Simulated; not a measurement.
# Pb4Y4, PBEsol: a self-consistent calculation at fixed positions

Program: an electronic-structure code (development build), plane waves with its own PAW datasets. The cell is a known structure type with other elements put in, at an estimated volume. It was generated, and needn't be a real material.

## Input

Lengths are in Å, energies in eV and positions fractional. Keys for the starting density, mixing and convergence are left out.

```yaml
crystal:
  lattice:
    - [2.134215, 3.696565, 0.0]
    - [-2.134215, 3.696565, 0.0]
    - [0.0, 0.0, 14.384023]
  atoms:
    - { symbol: Pb, position: [0.0, 0.0, 0.0] }
    - { symbol: Pb, position: [0.0, 0.0, 0.5] }
    - { symbol: Pb, position: [0.3333, 0.3334, 0.75] }
    - { symbol: Pb, position: [0.6666, 0.6667, 0.25] }
    - { symbol: "Y", position: [0.3333, 0.3334, 0.125] }
    - { symbol: "Y", position: [0.6666, 0.6667, 0.625] }
    - { symbol: "Y", position: [0.3333, 0.3334, 0.375] }
    - { symbol: "Y", position: [0.6667, 0.6667, 0.875] }
kpoints:
  mp_grid: { grid: [5, 5, 2], shift: [0.0, 0.0, 0.5] }
magnetization:
  spin_polarized: false
scf:
  occupations: { method: cold, width: 0.1105 }
  lower_state_search: "off"
hamiltonian:
  pseudopotentials: { kind: paw }
  xc: pbesol
basis:
  ecutwfc: 420
```

## Result

- Free energy: -62202.6240 eV per cell, -7775.3280 eV per atom (its zero depends on the PAW datasets)
- Energy extrapolated to zero smearing: -62202.6268 eV per cell
- Valence electrons: 100
- k-points at the start of the run: 25
- Spin: not polarised

Electrons near each atom are the smooth valence density's integral over a sphere (radii in Å: Pb 1.40, Y 1.40). The spheres may overlap, only waves up to 11 Å⁻¹ are summed, and the values aren't ionic charges.

| Atom | Electrons |
|---|---|
| Pb 1 | 12.30 |
| Pb 2 | 12.30 |
| Pb 3 | 12.29 |
| Pb 4 | 12.29 |
| Y 5 | 8.93 |
| Y 6 | 8.93 |
| Y 7 | 8.93 |
| Y 8 | 8.93 |

Long-wave Fourier components of the smooth valence density, as its integral over the cell times exp(-iG·r), in electrons:

| h k l | d, Å | Re | Im |
|---|---|---|---|
| 0 0 2 | 7.192 | -0.02 | 0.00 |
| 1 0 0 | 3.697 | -3.81 | 0.00 |
| 0 1 0 | 3.697 | -3.81 | 0.01 |
| 1 1 0 | 3.697 | -3.80 | 0.00 |
| 0 0 4 | 3.596 | 10.5 | 0.00 |
| 1 0 2 | 3.288 | 24.6 | 0.01 |
| 1 0 -2 | 3.288 | 24.6 | 0.00 |
| 0 1 2 | 3.288 | 24.6 | 0.00 |
| 0 1 -2 | 3.288 | 24.6 | 0.00 |
| 1 1 2 | 3.288 | 24.6 | 0.00 |
| 1 1 -2 | 3.288 | 24.6 | 0.00 |
| 1 0 3 | 2.928 | -24.9 | -0.01 |
| 1 0 -3 | 2.928 | 24.9 | 0.00 |
| 0 1 3 | 2.928 | -24.9 | 0.01 |

This state isn't known to be the ground state.
